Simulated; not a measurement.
# Ba2MnBrO2, r2SCAN +U: a self-consistent calculation at fixed positions

Program: an electronic-structure code (development build), plane waves with its own PAW datasets. The cell is a known structure type with other elements put in, at an estimated volume. It was generated, and needn't be a real material.

## Input

Lengths are in Å, energies in eV and positions fractional. Keys for the starting density, mixing and convergence are left out.

```yaml
crystal:
  lattice:
    - [4.250473, 0.0, 0.0]
    - [-2.125237, 3.681023, 0.0]
    - [-2.125237, 1.227008, 9.735738]
  atoms:
    - { symbol: Ba, position: [0.7475, 0.2525, 0.2425], spin: 0.0 }
    - { symbol: Ba, position: [0.2525, 0.7475, 0.7575], spin: 0.0 }
    - { symbol: Mn, position: [0.5, 0.5, 0.5], spin: 4.5 }
    - { symbol: Br, position: [0.0, 0.0, 0.0], spin: 0.0 }
    - { symbol: O, position: [0.439, 0.561, 0.317], spin: 0.0 }
    - { symbol: O, position: [0.561, 0.439, 0.683], spin: 0.0 }
kpoints:
  mp_grid: { grid: [5, 5, 2], shift: [0.0, 0.0, 0.0] }
magnetization:
  spin_polarized: true
scf:
  occupations: { method: cold, width: 0.0327 }
hamiltonian:
  pseudopotentials: { kind: paw }
  xc: r2scan
  hubbard:
    projectors: all-electron-ortho-atomic
    sites:
      - { species: Mn, l: d, u_eff: 3.91 }
      - { species: O, l: p, u_eff: 0.0 }
    v: [{ species: [Mn, O], l: [d, p], v: 1.32, r_cut: 2.138 }]
basis:
  ecutwfc: 500
```

## Result

- Free energy: -19770.8198 eV per cell, -3295.1366 eV per atom (its zero depends on the PAW datasets)
- Energy extrapolated to zero smearing: -19770.8198 eV per cell
- Valence electrons: 54
- k-points at the start of the run: 18
- Spin: collinear
- Total spin moment of the cell: about 4.0 μB

Electrons near each atom are the smooth valence density's integral over a sphere (radii in Å: Ba 1.40, Mn 1.40, Br 1.40, O 0.95). The spheres may overlap, only waves up to 11 Å⁻¹ are summed, and the values aren't ionic charges. The spin moments are the program's own, from other spheres that don't overlap.

| Atom | Electrons | Spin moment, μB |
|---|---|---|
| Ba 1 | 7.41 | -0.01 |
| Ba 2 | 7.41 | -0.01 |
| Mn 3 | 15.01 | 3.31 |
| Br 4 | 6.15 | 0.00 |
| O 5 | 5.77 | 0.01 |
| O 6 | 5.77 | 0.01 |

Long-wave Fourier components of the smooth valence density, as its integral over the cell times exp(-iG·r), in electrons:

| h k l | d, Å | Re | Im |
|---|---|---|---|
| 0 0 1 | 9.736 | -11.9 | 0.00 |
| 0 0 2 | 4.868 | -2.13 | 0.00 |
| 0 1 0 | 3.652 | -17.1 | 0.00 |
| 1 0 0 | 3.652 | -17.1 | 0.00 |
| 1 -1 -1 | 3.652 | -17.1 | 0.00 |
| 0 1 1 | 3.569 | 13.3 | 0.00 |
| 1 0 -1 | 3.569 | 13.3 | 0.00 |
| 1 -1 0 | 3.569 | 13.3 | 0.00 |
| 0 1 -1 | 3.287 | 22.6 | 0.00 |
| 1 0 1 | 3.287 | 22.6 | 0.00 |
| 1 -1 -2 | 3.287 | 22.6 | 0.00 |
| 0 0 3 | 3.245 | 0.55 | 0.00 |
| 0 1 2 | 3.114 | -4.74 | 0.00 |
| 1 0 -2 | 3.114 | -4.74 | 0.00 |

A later search on this cell and these settings reached a state 1.0 meV per atom lower, so the state above isn't the ground state.
